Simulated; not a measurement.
# Lu2P2O8, r2SCAN with spin-orbit coupling: a self-consistent calculation at fixed positions

Program: an electronic-structure code (development build), plane waves with its own PAW datasets. The cell matches entry 9013510 of the Crystallography Open Database, at 1.032 times its volume per atom.

## Input

Lengths are in Å, energies in eV and positions fractional. Keys for the starting density, mixing and convergence are left out.

```yaml
crystal:
  lattice:
    - [-3.435193, 3.435193, 3.014566]
    - [3.435193, -3.435193, 3.014566]
    - [3.435193, 3.435193, -3.014566]
  atoms:
    - { symbol: Lu, position: [0.875, 0.125, 0.75] }
    - { symbol: Lu, position: [0.125, 0.875, 0.25] }
    - { symbol: P, position: [0.625, 0.375, 0.25] }
    - { symbol: P, position: [0.375, 0.625, 0.75] }
    - { symbol: O, position: [0.6467, 0.2182, 0.4285] }
    - { symbol: O, position: [0.2182, 0.2897, 0.5715] }
    - { symbol: O, position: [0.2897, 0.2182, 0.0715] }
    - { symbol: O, position: [0.2182, 0.6467, 0.9285] }
    - { symbol: O, position: [0.3533, 0.7818, 0.5715] }
    - { symbol: O, position: [0.7818, 0.3533, 0.0715] }
    - { symbol: O, position: [0.7103, 0.7818, 0.9285] }
    - { symbol: O, position: [0.7818, 0.7103, 0.4285] }
kpoints:
  mp_grid: { grid: [4, 4, 4], shift: [0.5, 0.5, 0.5] }
magnetization:
  noncollinear: true
  spin_orbit: true
scf:
  occupations: { method: fermi_dirac }
hamiltonian:
  pseudopotentials: { kind: paw_fr }
  xc: r2scan
basis:
  ecutwfc: 500
```

## Result

- Free energy: -35522.1973 eV per cell, -2960.1831 eV per atom (its zero depends on the PAW datasets)
- Energy extrapolated to zero smearing: -35522.1973 eV per cell
- Valence electrons: 108
- k-points at the start of the run: 11
- Spin: spinor wavefunctions, with every site's spin moment under 0.01 μB

Electrons near each atom are the smooth valence density's integral over a sphere (radii in Å: Lu 1.40, P 1.39, O 0.95). The spheres may overlap, only waves up to 11 Å⁻¹ are summed, and the values aren't ionic charges.

| Atom | Electrons |
|---|---|
| Lu 1 | 22.84 |
| Lu 2 | 22.84 |
| P 3 | 9.59 |
| P 4 | 9.59 |
| O 5 | 5.95 |
| O 6 | 5.95 |
| O 7 | 5.95 |
| O 8 | 5.95 |
| O 9 | 5.95 |
| O 10 | 5.95 |
| O 11 | 5.95 |
| O 12 | 5.95 |

Long-wave Fourier components of the smooth valence density, as its integral over the cell times exp(-iG·r), in electrons:

| h k l | d, Å | Re | Im |
|---|---|---|---|
| 0 1 0 | 4.532 | 20.1 | 0.00 |
| 0 1 -1 | 4.532 | -20.1 | 0.00 |
| 1 0 0 | 4.532 | 20.1 | 0.00 |
| 1 0 -1 | 4.532 | 20.1 | 0.00 |
| 1 -1 1 | 3.435 | -47.9 | 0.00 |
| 1 -1 -1 | 3.435 | 47.9 | 0.00 |
| 0 1 1 | 2.737 | 12.0 | 0.00 |
| 0 1 -2 | 2.737 | -12.0 | 0.00 |
| 1 0 1 | 2.737 | -12.0 | 0.00 |
| 1 0 -2 | 2.737 | -12.0 | 0.00 |
| 1 -2 0 | 2.737 | -12.0 | 0.00 |
| 1 -2 1 | 2.737 | -12.0 | 0.00 |
| 2 -1 0 | 2.737 | -12.0 | 0.00 |
| 2 -1 -1 | 2.737 | 12.0 | 0.00 |

This state isn't known to be the ground state.
